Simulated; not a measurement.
# LaBi2O4I, revPBE: a self-consistent calculation at fixed positions

Program: an electronic-structure code (development build), plane waves with its own PAW datasets. The cell is a known structure type with other elements put in, at an estimated volume, with no exact symmetry. It was generated, and needn't be a real material.

## Input

Lengths are in Å, energies in eV and positions fractional. Keys for the starting density, mixing and convergence are left out.

```yaml
crystal:
  lattice:
    - [4.02058455, -0.02220677, 0.10042406]
    - [-0.02220677, 3.99133562, -0.15642964]
    - [0.2423634, -0.37752595, 9.55965279]
  atoms:
    - { symbol: La, position: [0.923494, 0.982165, 0.037789] }
    - { symbol: Bi, position: [0.564475, 0.477782, 0.73149] }
    - { symbol: Bi, position: [0.508076, 0.474065, 0.268948] }
    - { symbol: O, position: [0.521902, 0.053784, 0.827776] }
    - { symbol: O, position: [0.057088, 0.504813, 0.831159] }
    - { symbol: O, position: [0.418631, 0.984442, 0.182776] }
    - { symbol: O, position: [0.018373, 0.481666, 0.155545] }
    - { symbol: I, position: [0.022173, 0.001615, 0.534976] }
kpoints:
  mp_grid: { grid: [5, 5, 2], shift: [0.5, 0.5, 0.5] }
magnetization:
  spin_polarized: false
scf:
  occupations: { method: fermi_dirac, width: 0.0286 }
  lower_state_search: "off"
hamiltonian:
  pseudopotentials: { kind: paw }
  xc: revpbe
basis:
  ecutwfc: 420
```

## Result

- Free energy: -40868.4815 eV per cell, -5108.5602 eV per atom (its zero depends on the PAW datasets)
- Energy extrapolated to zero smearing: -40868.4815 eV per cell
- Valence electrons: 82
- k-points at the start of the run: 25
- Spin: not polarised

Electrons near each atom are the smooth valence density's integral over a sphere (radii in Å: La 1.40, Bi 1.40, O 0.95, I 1.40). The spheres may overlap, only waves up to 11 Å⁻¹ are summed, and the values aren't ionic charges.

| Atom | Electrons |
|---|---|
| La 1 | 8.29 |
| Bi 2 | 12.92 |
| Bi 3 | 12.77 |
| O 4 | 5.69 |
| O 5 | 5.63 |
| O 6 | 5.74 |
| O 7 | 5.73 |
| I 8 | 15.14 |

Long-wave Fourier components of the smooth valence density, as the integral over the cell of the density times exp(-iG·r), in electrons:

| h k l | d, Å | Re | Im |
|---|---|---|---|
| 0 0 1 | 9.529 | 1.83 | 1.49 |
| 0 0 2 | 4.764 | -14.6 | -8.72 |
| 1 0 0 | 4.017 | -1.06 | 1.23 |
| 0 1 0 | 3.982 | -1.55 | -4.08 |
| 0 1 -1 | 3.781 | -6.24 | -0.40 |
| 1 0 1 | 3.769 | -7.62 | 3.43 |
| 1 0 -1 | 3.637 | 0.50 | -0.06 |
| 0 1 1 | 3.576 | -3.70 | 0.72 |
| 0 1 -2 | 3.180 | 26.9 | 9.39 |
| 0 0 3 | 3.176 | -17.8 | 3.30 |
| 1 0 2 | 3.149 | 29.3 | -8.58 |
| 1 0 -2 | 2.998 | 28.5 | 6.48 |
| 0 1 2 | 2.944 | 27.1 | -2.38 |
| 1 -1 0 | 2.839 | 9.80 | -5.52 |

This state isn't known to be the ground state.
